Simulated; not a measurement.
# AgLi2Pb, PBEsol: a self-consistent calculation at fixed positions

Program: an electronic-structure code (development build), plane waves with its own PAW datasets. The cell is a slab in vacuum. It was generated, and needn't be a real material.

## Input

Lengths are in Å, energies in eV and positions fractional. Keys for the starting density, mixing and convergence are left out.

```yaml
crystal:
  lattice:
    - [4.850175, 0.0, 0.0]
    - [2.498459, 4.142452, 0.0]
    - [0.0, 0.0, 14.853949]
  atoms:
    - { symbol: Ag, position: [0.041881, 0.067372, 0.221544] }
    - { symbol: Li, position: [0.394507, 0.352223, 0.076041] }
    - { symbol: Pb, position: [0.019822, 0.066641, 0.015507] }
    - { symbol: Li, position: [0.715726, 0.760493, 0.143022] }
kpoints:
  mp_grid: { grid: [4, 4, 1], shift: [0.0, 0.0, 0.0] }
magnetization:
  spin_polarized: false
scf:
  occupations: { method: fermi_dirac }
  lower_state_search: "off"
hamiltonian:
  pseudopotentials: { kind: paw }
  xc: pbesol
basis:
  ecutwfc: 420
```

## Result

- Free energy: -19681.4673 eV per cell, -4920.3668 eV per atom (its zero depends on the PAW datasets)
- Energy extrapolated to zero smearing: -19681.4387 eV per cell
- Valence electrons: 39
- k-points at the start of the run: 10
- Spin: not polarised

Electrons near each atom are the smooth valence density's integral over a sphere (radii in Å: Ag 1.40, Li 1.40, Pb 1.40). The spheres may overlap, only waves up to 11 Å⁻¹ are summed, and the values aren't ionic charges.

| Atom | Electrons |
|---|---|
| Ag 1 | 17.90 |
| Li 2 | 2.57 |
| Pb 3 | 11.96 |
| Li 4 | 2.45 |

Long-wave Fourier components of the smooth valence density, as the integral over the cell of the density times exp(-iG·r), in electrons:

| h k l | d, Å | Re | Im |
|---|---|---|---|
| 0 0 1 | 14.854 | 21.3 | -23.3 |
| 0 0 2 | 7.427 | -3.33 | -13.4 |
| 0 0 3 | 4.951 | 0.31 | 7.35 |
| 1 1 0 | 4.218 | 18.0 | -12.9 |
| 1 0 0 | 4.153 | 22.1 | -4.38 |
| 0 1 0 | 4.143 | 21.5 | -9.76 |
| 1 1 1 | 4.058 | -0.21 | -15.6 |
| 1 1 -1 | 4.058 | 18.0 | 5.66 |
| 1 0 1 | 4.000 | 7.26 | -15.7 |
| 1 0 -1 | 4.000 | 13.2 | 12.3 |
| 0 1 1 | 3.990 | 4.47 | -18.9 |
| 0 1 -1 | 3.990 | 15.6 | 8.65 |
| 0 0 4 | 3.713 | 16.8 | 4.98 |
| 1 1 2 | 3.668 | -5.28 | 1.67 |

This state isn't known to be the ground state.
